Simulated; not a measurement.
# O8S2Li2K2, r2SCAN: a self-consistent calculation at fixed positions

Program: an electronic-structure code (development build), plane waves with its own PAW datasets. The cell is disordered. It was generated, and needn't be a real material.

## Input

Lengths are in Å, energies in eV and positions fractional. Keys for the starting density, mixing and convergence are left out.

```yaml
crystal:
  lattice:
    - [6.375162, -0.826489, 0.227331]
    - [0.130595, 5.65026, -0.970502]
    - [-0.500218, -0.052423, 5.788718]
  atoms:
    - { symbol: O, position: [0.458313, 0.602585, 0.452294] }
    - { symbol: O, position: [0.138062, 0.51604, 0.407009] }
    - { symbol: O, position: [0.976032, 0.107768, 0.662042] }
    - { symbol: O, position: [0.148267, 0.821712, 0.584218] }
    - { symbol: O, position: [0.377816, 0.04163, 0.016632] }
    - { symbol: O, position: [0.901261, 0.354802, 0.519726] }
    - { symbol: S, position: [0.856848, 0.672495, 0.395769] }
    - { symbol: S, position: [0.585543, 0.460871, 0.02613] }
    - { symbol: Li, position: [0.29203, 0.210268, 0.507512] }
    - { symbol: Li, position: [0.624296, 0.979836, 0.564794] }
    - { symbol: K, position: [0.136307, 0.551892, 0.935923] }
    - { symbol: K, position: [0.814367, 0.03785, 0.084524] }
    - { symbol: O, position: [0.634167, 0.369877, 0.391444] }
    - { symbol: O, position: [0.324532, 0.83266, 0.341371] }
kpoints:
  mp_grid: { grid: [3, 3, 3], shift: [0.5, 0.5, 0.0] }
magnetization:
  spin_polarized: false
scf:
  occupations: { method: fermi_dirac }
  lower_state_search: "off"
hamiltonian:
  pseudopotentials: { kind: paw }
  xc: r2scan
basis:
  ecutwfc: 500
```

## Result

- Free energy: -9829.4639 eV per cell, -702.1046 eV per atom (its zero depends on the PAW datasets)
- Energy extrapolated to zero smearing: -9829.3382 eV per cell
- Valence electrons: 84
- k-points at the start of the run: 14
- Spin: not polarised

Electrons near each atom are the smooth valence density's integral over a sphere (radii in Å: O 0.95, S 1.32, Li 1.40, K 1.40). The spheres may overlap, only waves up to 11 Å⁻¹ are summed, and the values aren't ionic charges.

| Atom | Electrons |
|---|---|
| O 1 | 5.33 |
| O 2 | 5.36 |
| O 3 | 5.39 |
| O 4 | 5.30 |
| O 5 | 5.27 |
| O 6 | 5.35 |
| S 7 | 5.08 |
| S 8 | 4.94 |
| Li 9 | 2.52 |
| Li 10 | 2.56 |
| K 11 | 7.86 |
| K 12 | 7.87 |
| O 13 | 5.39 |
| O 14 | 5.32 |

Long-wave Fourier components of the smooth valence density, as the integral over the cell of the density times exp(-iG·r), in electrons:

| h k l | d, Å | Re | Im |
|---|---|---|---|
| 1 0 0 | 6.378 | 5.58 | -4.02 |
| 0 0 1 | 5.702 | -15.0 | -8.46 |
| 0 1 0 | 5.600 | -5.63 | 1.77 |
| 1 -1 0 | 4.486 | -12.3 | 2.60 |
| 0 1 -1 | 4.429 | 4.74 | -8.58 |
| 1 0 -1 | 4.407 | -7.91 | -8.11 |
| 1 0 1 | 4.110 | -1.36 | 10.8 |
| 1 1 0 | 3.976 | 11.8 | 0.30 |
| 1 -1 1 | 3.710 | -1.00 | 3.56 |
| 0 1 1 | 3.668 | 11.5 | 1.15 |
| 1 1 -1 | 3.570 | -7.71 | 10.4 |
| 1 -1 -1 | 3.366 | 4.35 | -2.01 |
| 2 0 0 | 3.189 | -0.71 | 0.81 |
| 1 1 1 | 3.022 | -7.02 | 8.39 |

This state isn't known to be the ground state.
